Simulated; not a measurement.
# C3SbSe4, r2SCAN: a self-consistent calculation at fixed positions

Program: an electronic-structure code (development build), plane waves with its own PAW datasets. The cell is a known structure type with other elements put in, at an estimated volume. It was generated, and needn't be a real material.

## Input

Lengths are in Å, energies in eV and positions fractional. Keys for the starting density, mixing and convergence are left out.

```yaml
crystal:
  lattice:
    - [0.0, 5.419058, 0.0]
    - [5.419058, 0.0, 0.0]
    - [2.709529, 2.709529, -5.399051]
  atoms:
    - { symbol: C, position: [0.5, 0.5, 0.0] }
    - { symbol: Sb, position: [0.0, 0.0, 0.0] }
    - { symbol: Se, position: [0.61081, 0.61081, 0.26258] }
    - { symbol: Se, position: [0.38919, 0.87339, 0.73742] }
    - { symbol: Se, position: [0.12661, 0.12661, 0.26258] }
    - { symbol: Se, position: [0.87339, 0.38919, 0.73742] }
    - { symbol: C, position: [0.75, 0.25, 0.5] }
    - { symbol: C, position: [0.25, 0.75, 0.5] }
kpoints:
  mp_grid: { grid: [4, 4, 4], shift: [0.0, 0.0, 0.5] }
magnetization:
  spin_polarized: false
scf:
  occupations: { method: fermi_dirac, width: 0.0391 }
  lower_state_search: "off"
hamiltonian:
  pseudopotentials: { kind: paw }
  xc: r2scan
basis:
  ecutwfc: 500
```

## Result

- Free energy: -29150.1180 eV per cell, -3643.7648 eV per atom (its zero depends on the PAW datasets)
- Energy extrapolated to zero smearing: -29150.1074 eV per cell
- Valence electrons: 91
- k-points at the start of the run: 11
- Spin: not polarised

Electrons near each atom are the smooth valence density's integral over a sphere (radii in Å: C 1.06, Sb 1.40, Se 1.40). The spheres may overlap, only waves up to 11 Å⁻¹ are summed, and the values aren't ionic charges.

| Atom | Electrons |
|---|---|
| C 1 | 3.26 |
| Sb 2 | 13.44 |
| Se 3 | 15.04 |
| Se 4 | 15.04 |
| Se 5 | 15.04 |
| Se 6 | 15.04 |
| C 7 | 3.29 |
| C 8 | 3.29 |

Long-wave Fourier components of the smooth valence density, as its integral over the cell times exp(-iG·r), in electrons:

| h k l | d, Å | Re | Im |
|---|---|---|---|
| 0 0 1 | 5.399 | 4.56 | 0.00 |
| 0 1 0 | 4.843 | 6.75 | 0.00 |
| 0 1 1 | 4.843 | 6.75 | 0.00 |
| 1 0 0 | 4.843 | 6.75 | 0.00 |
| 1 0 1 | 4.843 | 6.75 | 0.00 |
| 1 1 1 | 3.832 | 7.78 | 0.00 |
| 1 -1 0 | 3.832 | 7.78 | 0.00 |
| 1 1 0 | 3.125 | 16.1 | -44.1 |
| 1 -1 1 | 3.125 | 16.1 | -44.1 |
| 1 -1 -1 | 3.125 | 16.1 | 44.1 |
| 1 1 2 | 3.125 | 16.1 | 44.1 |
| 0 1 -1 | 2.998 | 8.26 | 0.00 |
| 1 0 -1 | 2.998 | 8.26 | 0.00 |
| 0 1 2 | 2.998 | 8.26 | 0.00 |

This state isn't known to be the ground state.
